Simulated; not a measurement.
# ZnCl, a composed functional: a self-consistent calculation at fixed positions

Program: an electronic-structure code (development build), plane waves with its own PAW datasets. The cell is a known structure type with other elements put in, at an estimated volume, with no exact symmetry. It was generated, and needn't be a real material.

## Input

Lengths are in Å, energies in eV and positions fractional. Keys for the starting density, mixing and convergence are left out.

```yaml
crystal:
  lattice:
    - [3.46838325, 0.02694651, -0.0173253]
    - [0.02694651, 3.48181801, -0.02120991]
    - [-0.0173253, -0.02120991, 3.47689091]
  atoms:
    - { symbol: Zn, position: [0.483876, 0.520158, 0.482296] }
    - { symbol: Cl, position: [0.014496, 0.01113, 0.99688] }
kpoints:
  mp_grid: { grid: [5, 5, 5], shift: [0.5, 0.0, 0.0] }
magnetization:
  spin_polarized: false
scf:
  occupations: { method: gaussian, width: 0.04 }
  lower_state_search: "off"
hamiltonian:
  pseudopotentials: { kind: paw }
  xc: { exchange: rpbe, correlation: pbe }
basis:
  ecutwfc: 420
```

## Result

- Free energy: -4407.8582 eV per cell, -2203.9291 eV per atom (its zero depends on the PAW datasets)
- Energy extrapolated to zero smearing: -4407.8569 eV per cell
- Valence electrons: 19
- k-points at the start of the run: 63
- Spin: not polarised

Electrons near each atom are the smooth valence density's integral over a sphere (radii in Å: Zn 1.40, Cl 1.28). The spheres may overlap, only waves up to 11 Å⁻¹ are summed, and the values aren't ionic charges.

| Atom | Electrons |
|---|---|
| Zn 1 | 10.72 |
| Cl 2 | 6.14 |

Long-wave Fourier components of the smooth valence density, as its integral over the cell times exp(-iG·r), in electrons:

| h k l | d, Å | Re | Im |
|---|---|---|---|
| 0 1 0 | 3.481 | -4.75 | 0.84 |
| 0 0 1 | 3.477 | -4.75 | -0.92 |
| 1 0 0 | 3.468 | -4.77 | -1.29 |
| 1 1 0 | 2.476 | 9.96 | -0.59 |
| 0 1 -1 | 2.475 | 9.77 | -1.99 |
| 1 0 -1 | 2.467 | 9.94 | -0.35 |
| 0 1 1 | 2.445 | 9.87 | -0.24 |
| 1 0 1 | 2.443 | 9.68 | 1.39 |
| 1 -1 0 | 2.438 | 9.64 | 1.62 |
| 1 1 -1 | 2.032 | -5.08 | 0.64 |
| 1 1 1 | 2.002 | -5.09 | -0.74 |
| 1 -1 1 | 1.998 | -4.73 | -2.15 |
| 1 -1 -1 | 1.995 | -5.06 | -0.80 |
| 0 2 0 | 1.741 | 6.25 | -1.53 |

This state isn't known to be the ground state.
